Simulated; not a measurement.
# Be2Li2Ge2, a composed functional: a self-consistent calculation at fixed positions

Program: an electronic-structure code (development build), plane waves with its own PAW datasets. The cell is a known structure type with other elements put in, then strained and with its atoms displaced. It was generated, and needn't be a real material.

## Input

Lengths are in Å, energies in eV and positions fractional. Keys for the starting density, mixing and convergence are left out.

```yaml
crystal:
  lattice:
    - [3.948734, -0.003224, 0.018081]
    - [-1.977159, 3.338501, -0.018618]
    - [0.029333, -0.017942, 6.44945]
  atoms:
    - { symbol: Be, position: [0.336041, 0.655454, 0.003024] }
    - { symbol: Be, position: [0.642749, 0.305293, 0.508107] }
    - { symbol: Li, position: [0.017133, 0.992128, 0.15344] }
    - { symbol: Li, position: [0.988606, 0.002531, 0.654817] }
    - { symbol: Ge, position: [0.319831, 0.666528, 0.40165] }
    - { symbol: Ge, position: [0.653043, 0.312902, 0.896917] }
kpoints:
  mp_grid: { grid: [3, 3, 2], shift: [0, 0, 0] }
magnetization:
  spin_polarized: false
scf:
  occupations: { method: fermi_dirac, width: 0.0158 }
hamiltonian:
  pseudopotentials: { kind: paw }
  xc: { preset: r2scan0, exx: 0.357 }
basis:
  ecutwfc: 500
```

## Result

The hybrid ran on the mesh above. Its free energy and density were then corrected to a 5×5×3 mesh, by adding the change that an r2SCAN run showed between the two meshes.

- Free energy: -9199.8129 eV per cell, -1533.3022 eV per atom (its zero depends on the PAW datasets)
- Valence electrons: 38
- k-points at the start of the run: 10
- Spin: not polarised

Electrons near each atom are the smooth valence density's integral over a sphere (radii in Å: Be 1.31, Li 1.40, Ge 1.40). The spheres may overlap, only waves up to 11 Å⁻¹ are summed, and the values aren't ionic charges.

| Atom | Electrons |
|---|---|
| Be 1 | 1.88 |
| Be 2 | 1.91 |
| Li 3 | 2.88 |
| Li 4 | 2.93 |
| Ge 5 | 12.99 |
| Ge 6 | 13.00 |

Long-wave Fourier components of the smooth valence density, as its integral over the cell times exp(-iG·r), in electrons:

| h k l | d, Å | Re | Im |
|---|---|---|---|
| 0 0 1 | 6.449 | -0.21 | 0.37 |
| 1 -1 0 | 3.401 | -8.27 | -0.34 |
| 1 0 0 | 3.396 | -7.21 | -1.01 |
| 0 1 0 | 3.337 | -5.76 | -0.61 |
| 0 0 2 | 3.225 | 6.06 | 15.5 |
| 1 -1 1 | 3.022 | 9.65 | -12.2 |
| 1 0 1 | 3.011 | -11.2 | 11.5 |
| 1 0 -1 | 2.999 | 9.18 | 13.4 |
| 1 -1 -1 | 2.995 | -8.72 | -12.4 |
| 0 1 -1 | 2.970 | -9.45 | -13.4 |
| 0 1 1 | 2.957 | 11.1 | -12.3 |
| 1 -1 2 | 2.353 | -3.86 | -11.3 |
| 1 0 2 | 2.344 | -3.30 | -11.4 |
| 1 0 -2 | 2.333 | -4.26 | 10.2 |

This state isn't known to be the ground state.
